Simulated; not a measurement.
# Tb3Se3Ga2H2Sr, r2SCAN: a self-consistent calculation at fixed positions

Program: an electronic-structure code (development build), plane waves with its own PAW datasets. The cell is a stack of two films. It was generated, and needn't be a real material.

## Input

Lengths are in Å, energies in eV and positions fractional. Keys for the starting density, mixing and convergence are left out.

```yaml
crystal:
  lattice:
    - [4.212081, 0.036784, -0.043974]
    - [2.074183, -3.768237, -0.061075]
    - [-0.154194, 0.158265, 14.97227]
  atoms:
    - { symbol: Tb, position: [0.936873, 0.430657, 0.056679] }
    - { symbol: Tb, position: [0.206766, 0.769483, 0.245073] }
    - { symbol: Tb, position: [0.554476, 0.105365, 0.463079] }
    - { symbol: Se, position: [0.556017, 0.115763, 0.149354] }
    - { symbol: Se, position: [0.913224, 0.396576, 0.369979] }
    - { symbol: Se, position: [0.220336, 0.757588, 0.573283] }
    - { symbol: Ga, position: [0.732341, 0.040669, 0.687008] }
    - { symbol: Ga, position: [0.094276, 0.287382, 0.720013] }
    - { symbol: H, position: [0.754826, 0.021937, 0.915524] }
    - { symbol: H, position: [0.133869, 0.337313, 0.829792] }
    - { symbol: Sr, position: [0.407523, 0.695577, 0.869829] }
kpoints:
  mp_grid: { grid: [5, 5, 2], shift: [0.0, 0.5, 0.5] }
magnetization:
  spin_polarized: false
scf:
  occupations: { method: fermi_dirac, width: 0.0132 }
  lower_state_search: standard
hamiltonian:
  pseudopotentials: { kind: paw }
  xc: r2scan
basis:
  ecutwfc: 500
```

## Result

- Free energy: -57466.4117 eV per cell, -5224.2192 eV per atom (its zero depends on the PAW datasets)
- Energy extrapolated to zero smearing: -57466.4044 eV per cell
- Valence electrons: 143
- k-points at the start of the run: 25
- Spin: not polarised

Electrons near each atom are the smooth valence density's integral over a sphere (radii in Å: Tb 1.40, Se 1.40, Ga 1.40, H 0.66, Sr 1.40). The spheres may overlap, only waves up to 11 Å⁻¹ are summed, and the values aren't ionic charges.

| Atom | Electrons |
|---|---|
| Tb 1 | 16.85 |
| Tb 2 | 16.83 |
| Tb 3 | 16.80 |
| Se 4 | 15.31 |
| Se 5 | 15.23 |
| Se 6 | 15.12 |
| Ga 7 | 12.17 |
| Ga 8 | 12.30 |
| H 9 | 0.61 |
| H 10 | 0.70 |
| Sr 11 | 8.04 |

Long-wave Fourier components of the smooth valence density, as its integral over the cell times exp(-iG·r), in electrons:

| h k l | d, Å | Re | Im |
|---|---|---|---|
| 0 0 1 | 14.967 | -15.1 | -13.6 |
| 0 0 2 | 7.484 | -5.60 | -18.8 |
| 0 0 3 | 4.989 | -0.97 | -16.1 |
| 0 1 0 | 3.786 | 6.01 | -11.7 |
| 0 0 4 | 3.742 | -1.57 | 8.96 |
| 1 0 0 | 3.708 | 7.69 | -3.34 |
| 0 1 -1 | 3.689 | -14.5 | -7.01 |
| 1 1 0 | 3.653 | -3.04 | 4.88 |
| 0 1 1 | 3.652 | -13.2 | 4.02 |
| 1 0 -1 | 3.606 | 1.46 | 2.60 |
| 1 0 1 | 3.592 | 5.55 | 6.36 |
| 1 1 -1 | 3.572 | -8.84 | -12.9 |
| 1 1 1 | 3.526 | -7.91 | -9.54 |
| 0 1 -2 | 3.407 | -7.12 | 10.5 |

This state isn't known to be the ground state.
